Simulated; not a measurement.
# F6VHf, PBE: a self-consistent calculation at fixed positions

Program: an electronic-structure code (development build), plane waves with its own PAW datasets. The cell is strained, with displaced atoms. It was generated, and needn't be a real material.

## Input

Lengths are in Å, energies in eV and positions fractional. Keys for the starting density, mixing and convergence are left out.

```yaml
crystal:
  lattice:
    - [0.096093, 4.128704, 3.831815]
    - [3.995378, 0.111558, 3.81635]
    - [4.019454, 4.137315, 0.087482]
  atoms:
    - { symbol: F, position: [0.236755, 0.238235, 0.762736] }
    - { symbol: F, position: [0.76202, 0.722049, 0.259293] }
    - { symbol: F, position: [0.749851, 0.243749, 0.252973] }
    - { symbol: F, position: [0.244471, 0.770004, 0.738082] }
    - { symbol: F, position: [0.230559, 0.779091, 0.238988] }
    - { symbol: F, position: [0.753845, 0.252366, 0.753136] }
    - { symbol: V, position: [0.493135, 0.506148, 0.501497] }
    - { symbol: Hf, position: [0.99567, 0.99105, 0.006584] }
kpoints:
  mp_grid: { grid: [4, 4, 4], shift: [0.0, 0.5, 0.0] }
magnetization:
  spin_polarized: false
scf:
  occupations: { method: fermi_dirac }
  lower_state_search: "off"
hamiltonian:
  pseudopotentials: { kind: paw }
  xc: pbe
basis:
  ecutwfc: 420
```

## Result

- Free energy: -23490.9544 eV per cell, -2936.3693 eV per atom (its zero depends on the PAW datasets)
- Energy extrapolated to zero smearing: -23490.7886 eV per cell
- Valence electrons: 81
- k-points at the start of the run: 32
- Spin: not polarised

Electrons near each atom are the smooth valence density's integral over a sphere (radii in Å: F 0.96, V 1.40, Hf 1.40). The spheres may overlap, only waves up to 11 Å⁻¹ are summed, and the values aren't ionic charges.

| Atom | Electrons |
|---|---|
| F 1 | 6.86 |
| F 2 | 6.87 |
| F 3 | 6.78 |
| F 4 | 6.80 |
| F 5 | 6.79 |
| F 6 | 6.76 |
| V 7 | 12.72 |
| Hf 8 | 25.19 |

Long-wave Fourier components of the smooth valence density, as its integral over the cell times exp(-iG·r), in electrons:

| h k l | d, Å | Re | Im |
|---|---|---|---|
| 1 1 1 | 4.654 | 11.7 | 0.93 |
| 0 0 1 | 4.515 | 10.8 | -0.76 |
| 1 0 0 | 4.508 | 12.9 | 0.20 |
| 0 1 0 | 4.487 | 12.2 | 1.29 |
| 1 0 1 | 4.075 | 42.4 | -1.10 |
| 0 1 1 | 3.958 | 41.9 | -0.22 |
| 1 1 0 | 3.779 | 41.2 | -0.80 |
| 1 1 2 | 2.882 | 14.3 | -0.54 |
| 2 1 1 | 2.807 | 14.1 | 0.75 |
| 1 -1 0 | 2.798 | 14.1 | -3.28 |
| 1 2 1 | 2.758 | 13.9 | -1.52 |
| 0 1 -1 | 2.736 | 13.9 | -0.10 |
| 1 0 -1 | 2.709 | 13.6 | 1.13 |
| 2 1 2 | 2.476 | 6.83 | 0.13 |

This state isn't known to be the ground state.
